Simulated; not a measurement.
# VO, HSE06: a self-consistent calculation at fixed positions

Program: an electronic-structure code (development build), plane waves with its own PAW datasets. The cell is a known structure type with other elements put in, at an estimated volume. It was generated, and needn't be a real material.

## Input

Lengths are in Å, energies in eV and positions fractional. Keys for the starting density, mixing and convergence are left out.

```yaml
crystal:
  lattice:
    - [0.0, 2.069549, 2.069549]
    - [2.069549, 0.0, 2.069549]
    - [2.069549, 2.069549, 0.0]
  atoms:
    - { symbol: V, position: [0.0, 0.0, 0.0], spin: 2.0 }
    - { symbol: O, position: [0.5, 0.5, 0.5], spin: 0.0 }
kpoints:
  mp_grid: { grid: [7, 7, 7], shift: [0, 0, 0] }
magnetization:
  spin_polarized: true
scf:
  occupations: { method: methfessel_paxton, width: 0.2068 }
hamiltonian:
  pseudopotentials: { kind: paw }
  xc: hse06
basis:
  ecutwfc: 420
```

## Result

- Free energy: -3479.8000 eV per cell, -1739.9000 eV per atom (its zero depends on the PAW datasets)
- Energy extrapolated to zero smearing: -3479.8004 eV per cell
- Valence electrons: 19
- k-points at the start of the run: 20
- Spin: collinear
- Total spin moment of the cell: about 3.0 μB

Electrons near each atom are the smooth valence density's integral over a sphere (radii in Å: V 1.40, O 0.95). The spheres may overlap, only waves up to 11 Å⁻¹ are summed, and the values aren't ionic charges. The spin moments are the program's own, from other spheres that don't overlap.

| Atom | Electrons | Spin moment, μB |
|---|---|---|
| V 1 | 12.88 | 2.19 |
| O 2 | 5.91 | 0.12 |

Long-wave Fourier components of the smooth valence density, as its integral over the cell times exp(-iG·r), in electrons:

| h k l | d, Å | Re | Im |
|---|---|---|---|
| 0 0 1 | 2.390 | 3.29 | 0.00 |
| 0 1 0 | 2.390 | 3.29 | 0.00 |
| 1 0 0 | 2.390 | 3.29 | 0.00 |
| 1 1 1 | 2.390 | 3.29 | 0.00 |
| 0 1 1 | 2.070 | 9.29 | 0.00 |
| 1 0 1 | 2.070 | 9.29 | 0.00 |
| 1 1 0 | 2.070 | 9.29 | 0.00 |
| 0 1 -1 | 1.463 | 5.36 | 0.00 |
| 1 0 -1 | 1.463 | 5.36 | 0.00 |
| 1 1 2 | 1.463 | 5.36 | 0.00 |
| 1 2 1 | 1.463 | 5.36 | 0.00 |
| 1 -1 0 | 1.463 | 5.36 | 0.00 |
| 2 1 1 | 1.463 | 5.36 | 0.00 |
| 0 1 2 | 1.248 | 1.39 | 0.00 |

This state isn't known to be the ground state. A hybrid can settle in a wrong state on a partly filled d or f shell, so these values are doubtful.
